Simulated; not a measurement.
# Ba2Co2S4, PBE with spin-orbit coupling: a self-consistent calculation at fixed positions

Program: an electronic-structure code (development build), plane waves with its own PAW datasets. The cell is strained, with displaced atoms. It was generated, and needn't be a real material.

## Input

Lengths are in Å, energies in eV and positions fractional. Keys for the starting density, mixing and convergence are left out.

```yaml
crystal:
  lattice:
    - [4.431963, -0.023186, -0.005965]
    - [-0.045342, 8.693761, -0.071954]
    - [0.027625, -0.036998, 4.474663]
  atoms:
    - { symbol: Ba, position: [0.794324, 0.194209, 0.200582] }
    - { symbol: Ba, position: [0.248674, 0.797481, 0.751295] }
    - { symbol: Co, position: [0.796111, 0.582277, 0.265082], spin: 3, spin_axis: [0.99999, -0.00523, -0.00135] }
    - { symbol: Co, position: [0.246581, 0.412621, 0.761851], spin: 3, spin_axis: [0.99999, -0.00523, -0.00135] }
    - { symbol: S, position: [0.768748, 0.848109, 0.2085] }
    - { symbol: S, position: [0.229215, 0.155237, 0.74404] }
    - { symbol: S, position: [0.261477, 0.500902, 0.248726] }
    - { symbol: S, position: [0.749082, 0.497385, 0.750376] }
kpoints:
  mp_grid: { grid: [4, 2, 4], shift: [0.0, 0.5, 0.0] }
magnetization:
  noncollinear: true
  spin_orbit: true
scf:
  occupations: { method: fermi_dirac }
hamiltonian:
  pseudopotentials: { kind: paw_fr }
  xc: pbe
basis:
  ecutwfc: 420
```

## Result

- Free energy: -25778.6501 eV per cell, -3222.3313 eV per atom (its zero depends on the PAW datasets)
- Energy extrapolated to zero smearing: -25778.5689 eV per cell
- Valence electrons: 78
- k-points at the start of the run: 32
- Spin: spinor wavefunctions
- Total spin moment of the cell: about (0.0, 0.1, 0.0) μB

Electrons near each atom are the smooth valence density's integral over a sphere (radii in Å: Ba 1.40, Co 1.39, S 1.32). The spheres may overlap, only waves up to 11 Å⁻¹ are summed, and the values aren't ionic charges. The spin moments are the program's own, under a smooth weight round each atom that overlaps its neighbours', so an atom can show some of a neighbour's spin and they needn't add up to the total.

| Atom | Electrons | Spin moment (x, y, z), μB |
|---|---|---|
| Ba 1 | 7.42 | 0.00, 0.01, 0.00 |
| Ba 2 | 7.39 | 0.00, -0.01, 0.00 |
| Co 3 | 16.81 | 0.47, 1.01, 0.14 |
| Co 4 | 16.84 | -0.47, -0.96, -0.15 |
| S 5 | 5.38 | 0.03, 0.06, 0.01 |
| S 6 | 5.43 | -0.03, -0.07, -0.01 |
| S 7 | 5.49 | 0.01, 0.01, 0.00 |
| S 8 | 5.45 | 0.00, 0.00, 0.00 |

Long-wave Fourier components of the smooth valence density, as its integral over the cell times exp(-iG·r), in electrons:

| h k l | d, Å | Re | Im |
|---|---|---|---|
| 0 1 0 | 8.693 | -27.2 | -0.43 |
| 0 0 1 | 4.474 | 2.55 | 0.44 |
| 1 0 0 | 4.432 | 6.91 | -0.79 |
| 0 2 0 | 4.346 | 10.1 | 0.13 |
| 0 1 -1 | 4.005 | -9.78 | -1.78 |
| 1 -1 0 | 3.965 | 8.25 | 0.05 |
| 0 1 1 | 3.952 | 12.3 | -1.68 |
| 1 1 0 | 3.932 | -13.1 | 1.03 |
| 1 0 1 | 3.156 | 32.4 | -4.35 |
| 0 2 -1 | 3.144 | 20.3 | 3.26 |
| 1 0 -1 | 3.141 | -32.1 | 3.86 |
| 1 -2 0 | 3.119 | -20.1 | 4.47 |
| 0 2 1 | 3.092 | -22.6 | 0.78 |
| 1 2 0 | 3.087 | 21.5 | -2.66 |

This state isn't known to be the ground state.
